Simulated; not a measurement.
# EuCr5, a composed functional: a self-consistent calculation at fixed positions

Program: an electronic-structure code (development build), plane waves with its own PAW datasets. The cell is a known structure type with other elements put in, at an estimated volume. It was generated, and needn't be a real material.

## Input

Lengths are in Å, energies in eV and positions fractional. Keys for the starting density, mixing and convergence are left out.

```yaml
crystal:
  lattice:
    - [5.18718505, 0.0, 0.0]
    - [-2.59359202, 4.4922387, 0.0]
    - [0.0, 0.0, 4.22691061]
  atoms:
    - { symbol: Eu, position: [0.0, 0.0, 0.0], spin: 7.0 }
    - { symbol: Cr, position: [0.3333, 0.6667, 0.0], spin: 3.0 }
    - { symbol: Cr, position: [0.6666, 0.3333, 0.0], spin: 3.0 }
    - { symbol: Cr, position: [0.5, 0.0, 0.5], spin: 3.0 }
    - { symbol: Cr, position: [0.5, 0.5, 0.5], spin: 3.0 }
    - { symbol: Cr, position: [0.0, 0.5, 0.5], spin: 3.0 }
kpoints:
  mp_grid: { grid: [4, 4, 4], shift: [0, 0, 0] }
magnetization:
  spin_polarized: true
scf:
  occupations: { method: fermi_dirac }
hamiltonian:
  pseudopotentials: { kind: paw }
  xc:
    exchange: pbe
    correlation: pbe
    exx: { coeff: 0.493, omega: 0.291 }
basis:
  ecutwfc: 420
```

## Result

- Free energy: -25649.8903 eV per cell, -4274.9817 eV per atom (its zero depends on the PAW datasets)
- Energy extrapolated to zero smearing: -25649.8652 eV per cell
- Valence electrons: 87
- k-points at the start of the run: 21
- Spin: collinear
- Total spin moment of the cell: about 1.6 μB

Electrons near each atom are the smooth valence density's integral over a sphere (radii in Å: Eu 1.40, Cr 1.40). The spheres may overlap, only waves up to 11 Å⁻¹ are summed, and the values aren't ionic charges. The spin moments are the program's own, from other spheres that don't overlap.

| Atom | Electrons | Spin moment, μB |
|---|---|---|
| Eu 1 | 14.68 | 6.22 |
| Cr 2 | 13.55 | 3.69 |
| Cr 3 | 13.55 | 3.69 |
| Cr 4 | 13.54 | -3.84 |
| Cr 5 | 13.54 | -3.84 |
| Cr 6 | 13.54 | -3.84 |

Long-wave Fourier components of the smooth valence density, as its integral over the cell times exp(-iG·r), in electrons:

| h k l | d, Å | Re | Im |
|---|---|---|---|
| 0 1 0 | 4.492 | -10.4 | 0.00 |
| 1 0 0 | 4.492 | -10.4 | 0.00 |
| 1 -1 0 | 4.492 | -10.4 | 0.00 |
| 0 0 1 | 4.227 | 1.02 | 0.00 |
| 0 1 1 | 3.078 | 9.66 | 0.00 |
| 0 1 -1 | 3.078 | 9.66 | 0.00 |
| 1 0 1 | 3.078 | 9.65 | 0.00 |
| 1 0 -1 | 3.078 | 9.65 | 0.00 |
| 1 -1 1 | 3.078 | 9.65 | 0.00 |
| 1 -1 -1 | 3.078 | 9.65 | 0.00 |
| 1 -2 0 | 2.594 | 16.6 | 0.01 |
| 1 1 0 | 2.594 | 16.6 | 0.01 |
| 2 -1 0 | 2.594 | 16.6 | 0.01 |
| 0 2 0 | 2.246 | 21.9 | 0.00 |

This state isn't known to be the ground state.
